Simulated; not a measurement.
# Mo2Sn, a composed functional: a self-consistent calculation at fixed positions

Program: an electronic-structure code (development build), plane waves with its own PAW datasets. The cell is a crystal's, with a point defect. It was generated, and needn't be a real material.

## Input

Lengths are in Å, energies in eV and positions fractional. Keys for the starting density, mixing and convergence are left out.

```yaml
crystal:
  lattice:
    - [0.008493, 3.215248, 3.247583]
    - [3.207569, 0.005283, 3.250793]
    - [3.195576, 3.206464, 0.017276]
  atoms:
    - { symbol: Mo, position: [0.266869, 0.237545, 0.269399] }
    - { symbol: Mo, position: [0.76832, 0.732893, 0.76222] }
    - { symbol: Sn, position: [0.047953, 0.00072, 0.02224] }
kpoints:
  mp_grid: { grid: [5, 5, 5], shift: [0.5, 0.0, 0.0] }
magnetization:
  spin_polarized: false
scf:
  occupations: { method: fermi_dirac }
  lower_state_search: "off"
hamiltonian:
  pseudopotentials: { kind: paw }
  xc: { exchange: { pbe: 0.3, rpbe: 0.7 }, correlation: lyp }
basis:
  ecutwfc: 420
```

## Result

- Free energy: -15940.3525 eV per cell, -5313.4508 eV per atom (its zero depends on the PAW datasets)
- Energy extrapolated to zero smearing: -15940.2542 eV per cell
- Valence electrons: 42
- k-points at the start of the run: 63
- Spin: not polarised

Electrons near each atom are the smooth valence density's integral over a sphere (radii in Å: Mo 1.40, Sn 1.40). The spheres may overlap, only waves up to 11 Å⁻¹ are summed, and the values aren't ionic charges.

| Atom | Electrons |
|---|---|
| Mo 1 | 12.45 |
| Mo 2 | 12.46 |
| Sn 3 | 12.71 |

Long-wave Fourier components of the smooth valence density, as its integral over the cell times exp(-iG·r), in electrons:

| h k l | d, Å | Re | Im |
|---|---|---|---|
| 1 1 1 | 3.724 | 9.28 | -4.24 |
| 0 1 0 | 3.716 | 9.32 | -0.07 |
| 1 0 0 | 3.711 | 9.24 | -2.87 |
| 0 0 1 | 3.698 | 9.04 | -1.29 |
| 1 1 0 | 3.240 | -8.26 | -2.37 |
| 1 0 1 | 3.208 | -8.24 | -0.30 |
| 0 1 1 | 3.197 | -7.82 | -1.15 |
| 2 1 1 | 2.285 | 15.1 | -6.64 |
| 1 2 1 | 2.283 | 16.4 | -2.94 |
| 0 1 -1 | 2.275 | 16.7 | 2.89 |
| 1 0 -1 | 2.269 | 16.8 | -1.10 |
| 1 -1 0 | 2.266 | 16.4 | -3.96 |
| 1 1 2 | 2.263 | 15.5 | -5.67 |
| 2 2 1 | 1.956 | 3.23 | -3.34 |

This state isn't known to be the ground state.
